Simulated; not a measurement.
# GdO, PBE: a self-consistent calculation at fixed positions

Program: an electronic-structure code (development build), plane waves with its own PAW datasets. The cell matches entry 1539084 of the Crystallography Open Database, at 0.997 times its volume per atom.

## Input

Lengths are in Å, energies in eV and positions fractional. Keys for the starting density, mixing and convergence are left out.

```yaml
crystal:
  lattice:
    - [0.0, 2.696906, 2.696906]
    - [2.696906, 0.0, 2.696906]
    - [2.696906, 2.696906, 0.0]
  atoms:
    - { symbol: Gd, position: [0.0, 0.0, 0.0] }
    - { symbol: O, position: [0.25, 0.25, 0.25] }
kpoints:
  mp_grid: { grid: [6, 6, 6], shift: [0.0, 0.0, 0.0] }
magnetization:
  spin_polarized: false
scf:
  occupations: { method: fermi_dirac }
  lower_state_search: "off"
hamiltonian:
  pseudopotentials: { kind: paw }
  xc: pbe
basis:
  ecutwfc: 420
```

## Result

- Free energy: -9895.9038 eV per cell, -4947.9519 eV per atom (its zero depends on the PAW datasets)
- Energy extrapolated to zero smearing: -9895.5109 eV per cell
- Valence electrons: 24
- k-points at the start of the run: 16
- Spin: not polarised

Electrons near each atom are the smooth valence density's integral over a sphere (radii in Å: Gd 1.40, O 0.95). The spheres may overlap, only waves up to 11 Å⁻¹ are summed, and the values aren't ionic charges.

| Atom | Electrons |
|---|---|
| Gd 1 | 15.96 |
| O 2 | 5.66 |

Long-wave Fourier components of the smooth valence density, as its integral over the cell times exp(-iG·r), in electrons:

| h k l | d, Å | Re | Im |
|---|---|---|---|
| 0 0 1 | 3.114 | 10.9 | -4.65 |
| 0 1 0 | 3.114 | 10.9 | -4.65 |
| 1 0 0 | 3.114 | 10.9 | -4.65 |
| 1 1 1 | 3.114 | 10.9 | 4.65 |
| 0 1 1 | 2.697 | 5.42 | 0.00 |
| 1 0 1 | 2.697 | 5.42 | 0.00 |
| 1 1 0 | 2.697 | 5.42 | 0.00 |
| 0 1 -1 | 1.907 | 8.96 | 0.00 |
| 1 0 -1 | 1.907 | 8.96 | 0.00 |
| 1 1 2 | 1.907 | 8.96 | 0.00 |
| 1 -1 0 | 1.907 | 8.96 | 0.00 |
| 1 2 1 | 1.907 | 8.96 | 0.00 |
| 2 1 1 | 1.907 | 8.96 | 0.00 |
| 0 1 2 | 1.626 | 4.48 | 2.10 |

This state isn't known to be the ground state.
